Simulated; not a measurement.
# Tb2S2O5Na2, a composed functional: a self-consistent calculation at fixed positions

Program: an electronic-structure code (development build), plane waves with its own PAW datasets. The cell is a known structure type with other elements put in, at an estimated volume. It was generated, and needn't be a real material.

## Input

Lengths are in Å, energies in eV and positions fractional. Keys for the starting density, mixing and convergence are left out.

```yaml
crystal:
  lattice:
    - [0.0, 3.857241, 0.0]
    - [3.857241, 0.0, 0.0]
    - [1.928621, 1.928621, -11.645616]
  atoms:
    - { symbol: Tb, position: [0.1665, 0.1665, 0.667] }
    - { symbol: Tb, position: [0.8335, 0.8335, 0.333] }
    - { symbol: S, position: [0.7046, 0.7046, 0.5908] }
    - { symbol: S, position: [0.2954, 0.2954, 0.4092] }
    - { symbol: O, position: [0.0981, 0.5981, 0.8038] }
    - { symbol: O, position: [0.5981, 0.0981, 0.8038] }
    - { symbol: O, position: [0.9019, 0.4019, 0.1962] }
    - { symbol: O, position: [0.4019, 0.9019, 0.1962] }
    - { symbol: Na, position: [0.57884, 0.57884, 0.84232] }
    - { symbol: Na, position: [0.42116, 0.42116, 0.15768] }
    - { symbol: O, position: [0.5, 0.5, 0.0] }
kpoints:
  mp_grid: { grid: [5, 5, 2], shift: [0.5, 0.5, 0.5] }
magnetization:
  spin_polarized: false
scf:
  occupations: { method: fermi_dirac }
  lower_state_search: standard
hamiltonian:
  pseudopotentials: { kind: paw }
  xc: { exchange: r2scan, correlation: pbesol }
basis:
  ecutwfc: 500
```

## Result

- Free energy: -27567.4420 eV per cell, -2506.1311 eV per atom (its zero depends on the PAW datasets)
- Energy extrapolated to zero smearing: -27567.1189 eV per cell
- Valence electrons: 98
- k-points at the start of the run: 15
- Spin: not polarised

Electrons near each atom are the smooth valence density's integral over a sphere (radii in Å: Tb 1.40, S 1.32, O 0.95, Na 1.40). The spheres may overlap, only waves up to 11 Å⁻¹ are summed, and the values aren't ionic charges.

| Atom | Electrons |
|---|---|
| Tb 1 | 16.63 |
| Tb 2 | 16.63 |
| S 3 | 5.33 |
| S 4 | 5.33 |
| O 5 | 5.47 |
| O 6 | 5.47 |
| O 7 | 5.47 |
| O 8 | 5.47 |
| Na 9 | 9.79 |
| Na 10 | 9.79 |
| O 11 | 5.31 |

Long-wave Fourier components of the smooth valence density, as its integral over the cell times exp(-iG·r), in electrons:

| h k l | d, Å | Re | Im |
|---|---|---|---|
| 0 0 1 | 11.646 | -4.21 | 0.00 |
| 0 0 2 | 5.823 | -30.4 | 0.00 |
| 0 0 3 | 3.882 | 1.53 | 0.00 |
| 0 1 0 | 3.805 | -6.40 | 0.00 |
| 0 1 1 | 3.805 | -6.35 | 0.00 |
| 1 0 0 | 3.805 | -6.40 | 0.00 |
| 1 0 1 | 3.805 | -6.35 | 0.00 |
| 0 1 2 | 3.454 | -26.3 | 0.00 |
| 0 1 -1 | 3.454 | -26.3 | 0.00 |
| 1 0 2 | 3.454 | -26.3 | 0.00 |
| 1 0 -1 | 3.454 | -26.3 | 0.00 |
| 0 1 3 | 2.971 | 12.4 | 0.00 |
| 0 1 -2 | 2.971 | 12.4 | 0.00 |
| 1 0 3 | 2.971 | 12.4 | 0.00 |

This state isn't known to be the ground state.
